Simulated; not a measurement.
# Cl2B2Ca2, r2SCAN: a self-consistent calculation at fixed positions

Program: an electronic-structure code (development build), plane waves with its own PAW datasets. The cell is a known structure type with other elements put in, then strained and with its atoms displaced. It was generated, and needn't be a real material.

## Input

Lengths are in Å, energies in eV and positions fractional. Keys for the starting density, mixing and convergence are left out.

```yaml
crystal:
  lattice:
    - [3.815497, 0.000973, -0.001076]
    - [0.000973, 3.820255, 0.003331]
    - [-0.001913, 0.005924, 6.782658]
  atoms:
    - { symbol: Cl, position: [0.217461, 0.272558, 0.624968] }
    - { symbol: Cl, position: [0.773927, 0.72455, 0.369766] }
    - { symbol: B, position: [0.78428, 0.201359, 0.01875] }
    - { symbol: B, position: [0.24321, 0.704795, 0.98277] }
    - { symbol: Ca, position: [0.311806, 0.289073, 0.246996] }
    - { symbol: Ca, position: [0.767598, 0.774895, 0.804303] }
kpoints:
  mp_grid: { grid: [5, 5, 3], shift: [0.0, 0.0, 0.5] }
magnetization:
  spin_polarized: false
scf:
  occupations: { method: gaussian, width: 0.0674 }
  lower_state_search: "off"
hamiltonian:
  pseudopotentials: { kind: paw }
  xc: r2scan
basis:
  ecutwfc: 500
```

## Result

- Free energy: -6122.8756 eV per cell, -1020.4793 eV per atom (its zero depends on the PAW datasets)
- Energy extrapolated to zero smearing: -6122.8692 eV per cell
- Valence electrons: 40
- k-points at the start of the run: 38
- Spin: not polarised

Electrons near each atom are the smooth valence density's integral over a sphere (radii in Å: Cl 1.28, B 1.15, Ca 1.40). The spheres may overlap, only waves up to 11 Å⁻¹ are summed, and the values aren't ionic charges.

| Atom | Electrons |
|---|---|
| Cl 1 | 6.31 |
| Cl 2 | 6.32 |
| B 3 | 2.41 |
| B 4 | 2.42 |
| Ca 5 | 8.75 |
| Ca 6 | 8.91 |

Long-wave Fourier components of the smooth valence density, as its integral over the cell times exp(-iG·r), in electrons:

| h k l | d, Å | Re | Im |
|---|---|---|---|
| 0 0 1 | 6.783 | -0.27 | -0.61 |
| 0 1 0 | 3.820 | -1.95 | 0.18 |
| 1 0 0 | 3.816 | 0.25 | 0.45 |
| 0 0 2 | 3.391 | -7.90 | 3.65 |
| 0 1 1 | 3.331 | -5.11 | 4.46 |
| 1 0 -1 | 3.326 | 4.84 | -1.09 |
| 0 1 -1 | 3.326 | 7.48 | -0.32 |
| 1 0 1 | 3.325 | -5.73 | 5.03 |
| 1 1 0 | 2.700 | -13.2 | 4.65 |
| 1 -1 0 | 2.699 | 14.1 | 0.34 |
| 0 1 2 | 2.538 | -8.24 | 1.09 |
| 1 0 -2 | 2.535 | 9.53 | 0.35 |
| 1 0 2 | 2.534 | -6.30 | 0.70 |
| 0 1 -2 | 2.534 | 9.52 | 0.38 |

This state isn't known to be the ground state.
